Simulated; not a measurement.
# Pt5Mg5, a composed functional: a self-consistent calculation at fixed positions

Program: an electronic-structure code (development build), plane waves with its own PAW datasets. The cell is a slab in vacuum. It was generated, and needn't be a real material.

## Input

Lengths are in Å, energies in eV and positions fractional. Keys for the starting density, mixing and convergence are left out.

```yaml
crystal:
  lattice:
    - [4.360004, 0.0, 0.0]
    - [0.024743, 2.908163, 0.0]
    - [0.0, 0.0, 25.60856649]
  atoms:
    - { symbol: Pt, position: [0.736588, 0.987331, 0.33567549] }
    - { symbol: Pt, position: [0.259285, 0.903088, 0.41941476] }
    - { symbol: Pt, position: [0.726804, 0.949465, 0.49531254] }
    - { symbol: Pt, position: [0.231568, 0.910713, 0.58193455] }
    - { symbol: Pt, position: [0.695455, 0.841927, 0.66088407] }
    - { symbol: Mg, position: [0.256831, 0.496646, 0.33192018] }
    - { symbol: Mg, position: [0.763717, 0.524619, 0.40963602] }
    - { symbol: Mg, position: [0.240937, 0.347681, 0.49492651] }
    - { symbol: Mg, position: [0.692869, 0.413642, 0.58495606] }
    - { symbol: Mg, position: [0.179469, 0.402969, 0.66807982] }
kpoints:
  mp_grid: { grid: [4, 6, 1], shift: [0.0, 0.5, 0.0] }
magnetization:
  spin_polarized: false
scf:
  occupations: { method: cold, width: 0.0109 }
  lower_state_search: "off"
hamiltonian:
  pseudopotentials: { kind: paw }
  xc: { exchange: { rpbe: 0.29, b88: 0.71 }, correlation: pbe }
efield:
  axis: 3
  dipole_correction: true
basis:
  ecutwfc: 420
```

## Result

- Free energy: -72412.6716 eV per cell, -7241.2672 eV per atom (its zero depends on the PAW datasets)
- Energy extrapolated to zero smearing: -72412.6715 eV per cell
- Valence electrons: 140
- k-points at the start of the run: 12
- Spin: not polarised

Electrons near each atom are the smooth valence density's integral over a sphere (radii in Å: Pt 1.40, Mg 1.40). The spheres may overlap, only waves up to 11 Å⁻¹ are summed, and the values aren't ionic charges.

| Atom | Electrons |
|---|---|
| Pt 1 | 17.21 |
| Pt 2 | 17.33 |
| Pt 3 | 17.22 |
| Pt 4 | 17.22 |
| Pt 5 | 17.20 |
| Mg 6 | 9.42 |
| Mg 7 | 10.04 |
| Mg 8 | 9.97 |
| Mg 9 | 9.91 |
| Mg 10 | 9.41 |

Long-wave Fourier components of the smooth valence density, as its integral over the cell times exp(-iG·r), in electrons:

| h k l | d, Å | Re | Im |
|---|---|---|---|
| 0 0 1 | 25.609 | -104 | -1.20 |
| 0 0 2 | 12.804 | 28.3 | 1.45 |
| 0 0 3 | 8.536 | 26.5 | -1.20 |
| 0 0 4 | 6.402 | -27.7 | 1.75 |
| 0 0 5 | 5.122 | -3.21 | -3.39 |
| 1 0 0 | 4.360 | -5.76 | 5.47 |
| 1 0 1 | 4.298 | 5.15 | -1.61 |
| 1 0 -1 | 4.298 | 3.51 | -1.13 |
| 0 0 6 | 4.268 | 21.8 | 4.86 |
| 1 0 2 | 4.127 | -2.00 | -5.24 |
| 1 0 -2 | 4.127 | -0.48 | -7.00 |
| 1 0 3 | 3.883 | -1.01 | 6.23 |
| 1 0 -3 | 3.883 | -1.05 | 9.39 |
| 0 0 7 | 3.658 | -8.85 | -4.89 |

This state isn't known to be the ground state.
